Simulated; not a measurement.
# VGa2, PBE: a self-consistent calculation at fixed positions

Program: an electronic-structure code (development build), plane waves with its own PAW datasets. The cell is a known structure type with other elements put in, then strained and with its atoms displaced. It was generated, and needn't be a real material.

## Input

Lengths are in Å, energies in eV and positions fractional. Keys for the starting density, mixing and convergence are left out.

```yaml
crystal:
  lattice:
    - [3.743888, 0.047495, 0.019814]
    - [-1.830812, 3.267593, 0.021304]
    - [0.019411, 0.035305, 3.666048]
  atoms:
    - { symbol: V, position: [0.055101, 0.058461, 0.004022] }
    - { symbol: Ga, position: [0.306254, 0.596227, 0.519044] }
    - { symbol: Ga, position: [0.660466, 0.375949, 0.561171] }
kpoints:
  mp_grid: { grid: [6, 6, 5], shift: [0.5, 0.5, 0.5] }
magnetization:
  spin_polarized: false
scf:
  occupations: { method: gaussian, width: 0.1797 }
  lower_state_search: "off"
hamiltonian:
  pseudopotentials: { kind: paw }
  xc: pbe
basis:
  ecutwfc: 420
```

## Result

- Free energy: -10474.9780 eV per cell, -3491.6593 eV per atom (its zero depends on the PAW datasets)
- Energy extrapolated to zero smearing: -10474.9568 eV per cell
- Valence electrons: 39
- k-points at the start of the run: 90
- Spin: not polarised

Electrons near each atom are the smooth valence density's integral over a sphere (radii in Å: V 1.40, Ga 1.40). The spheres may overlap, only waves up to 11 Å⁻¹ are summed, and the values aren't ionic charges.

| Atom | Electrons |
|---|---|
| V 1 | 12.02 |
| Ga 2 | 13.20 |
| Ga 3 | 13.17 |

Long-wave Fourier components of the smooth valence density, as its integral over the cell times exp(-iG·r), in electrons:

| h k l | d, Å | Re | Im |
|---|---|---|---|
| 0 0 1 | 3.665 | -9.79 | 4.76 |
| 0 1 0 | 3.290 | -6.43 | -4.53 |
| 1 0 0 | 3.289 | -0.10 | -3.94 |
| 1 -1 0 | 3.219 | 4.38 | 0.12 |
| 0 1 1 | 2.472 | 20.1 | -4.97 |
| 1 0 1 | 2.471 | 11.7 | -3.34 |
| 1 0 -1 | 2.426 | 14.9 | 0.87 |
| 0 1 -1 | 2.426 | 16.8 | 1.25 |
| 1 -1 -1 | 2.419 | 8.42 | 0.73 |
| 1 -1 1 | 2.418 | 12.4 | -1.32 |
| 1 1 0 | 1.913 | 16.0 | -1.21 |
| 1 -2 0 | 1.872 | 15.2 | 1.27 |
| 2 -1 0 | 1.871 | 17.5 | -0.16 |
| 0 0 2 | 1.833 | 16.0 | -6.28 |

This state isn't known to be the ground state.
